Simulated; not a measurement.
# Th2Ti4O12, PBE +U: a self-consistent calculation at fixed positions

Program: an electronic-structure code (development build), plane waves with its own PAW datasets. The cell matches entry 9006639 of the Crystallography Open Database, at 1.032 times its volume per atom.

## Input

Lengths are in Å, energies in eV and positions fractional. Keys for the starting density, mixing and convergence are left out.

```yaml
crystal:
  lattice:
    - [4.95942707, 1.93182166, 0.0]
    - [9.91885415, -3.86364333, 0.0]
    - [3.425724, 0.0, -6.22620847]
  atoms:
    - { symbol: Th, position: [0.0, 0.0, 0.0] }
    - { symbol: Th, position: [0.0, 0.5, 0.0] }
    - { symbol: Ti, position: [0.8236, 0.4118, 0.6052] }
    - { symbol: Ti, position: [0.8236, 0.9118, 0.6052] }
    - { symbol: Ti, position: [0.1764, 0.0882, 0.3948] }
    - { symbol: Ti, position: [0.1764, 0.5882, 0.3948] }
    - { symbol: O, position: [0.98, 0.49, 0.685] }
    - { symbol: O, position: [0.98, 0.99, 0.685] }
    - { symbol: O, position: [0.02, 0.01, 0.315] }
    - { symbol: O, position: [0.02, 0.51, 0.315] }
    - { symbol: O, position: [0.66, 0.33, 0.885] }
    - { symbol: O, position: [0.66, 0.83, 0.885] }
    - { symbol: O, position: [0.34, 0.17, 0.115] }
    - { symbol: O, position: [0.34, 0.67, 0.115] }
    - { symbol: O, position: [0.283, 0.1415, 0.59] }
    - { symbol: O, position: [0.283, 0.6415, 0.59] }
    - { symbol: O, position: [0.717, 0.3585, 0.41] }
    - { symbol: O, position: [0.717, 0.8585, 0.41] }
kpoints:
  mp_grid: { grid: [5, 3, 3], shift: [0.0, 0.0, 0.5] }
magnetization:
  spin_polarized: false
scf:
  occupations: { method: fermi_dirac }
hamiltonian:
  pseudopotentials: { kind: paw }
  xc: pbe
  hubbard:
    projectors: all-electron-ortho-atomic
    sites:
      - { species: Ti, l: d, u_eff: 6.67 }
      - { species: O, l: p, u_eff: 6.83 }
basis:
  ecutwfc: 420
```

## Result

- Free energy: -43250.7117 eV per cell, -2402.8173 eV per atom (its zero depends on the PAW datasets)
- Energy extrapolated to zero smearing: -43250.7117 eV per cell
- Valence electrons: 144
- k-points at the start of the run: 23
- Spin: not polarised

Electrons near each atom are the smooth valence density's integral over a sphere (radii in Å: Th 1.40, Ti 1.40, O 0.95). The spheres may overlap, only waves up to 11 Å⁻¹ are summed, and the values aren't ionic charges.

| Atom | Electrons |
|---|---|
| Th 1 | 8.43 |
| Th 2 | 8.43 |
| Ti 3 | 11.60 |
| Ti 4 | 11.60 |
| Ti 5 | 11.60 |
| Ti 6 | 11.60 |
| O 7 | 5.88 |
| O 8 | 5.88 |
| O 9 | 5.88 |
| O 10 | 5.88 |
| O 11 | 5.87 |
| O 12 | 5.87 |
| O 13 | 5.87 |
| O 14 | 5.87 |
| O 15 | 5.87 |
| O 16 | 5.87 |
| O 17 | 5.87 |
| O 18 | 5.87 |

Eigenvalues of the Hubbard occupation matrices (for one spin):

- Ti 3 3d: 0.09 0.11 0.11 0.26 0.29
- Ti 4 3d: 0.09 0.11 0.11 0.26 0.29
- Ti 5 3d: 0.09 0.11 0.11 0.26 0.29
- Ti 6 3d: 0.09 0.11 0.11 0.26 0.29
- O 7 2p: 0.82 0.85 0.89
- O 8 2p: 0.82 0.85 0.89
- O 9 2p: 0.82 0.85 0.89
- O 10 2p: 0.82 0.85 0.89
- O 11 2p: 0.81 0.84 0.86
- O 12 2p: 0.81 0.84 0.86
- O 13 2p: 0.81 0.84 0.86
- O 14 2p: 0.81 0.84 0.86
- O 15 2p: 0.83 0.87 0.90
- O 16 2p: 0.83 0.87 0.90
- O 17 2p: 0.83 0.87 0.90
- O 18 2p: 0.83 0.87 0.90

Long-wave Fourier components of the smooth valence density, as its integral over the cell times exp(-iG·r), in electrons:

| h k l | d, Å | Re | Im |
|---|---|---|---|
| 0 0 1 | 6.226 | -25.7 | 0.00 |
| 1 2 1 | 4.816 | 18.7 | 0.00 |
| 1 2 0 | 4.345 | -15.9 | 0.00 |
| 0 2 0 | 3.530 | 28.9 | 0.00 |
| 1 0 0 | 3.530 | 28.9 | 0.00 |
| 1 2 2 | 3.433 | 35.4 | 0.00 |
| 0 2 1 | 3.367 | -33.0 | 0.00 |
| 1 0 1 | 3.367 | -33.0 | 0.00 |
| 0 0 2 | 3.113 | 12.6 | 0.00 |
| 1 2 -1 | 2.957 | 32.3 | 0.00 |
| 0 2 -1 | 2.842 | 3.71 | 0.00 |
| 1 0 -1 | 2.842 | 3.71 | 0.00 |
| 0 2 2 | 2.601 | -11.4 | 0.00 |
| 1 0 2 | 2.601 | -11.4 | 0.00 |

This state isn't known to be the ground state.
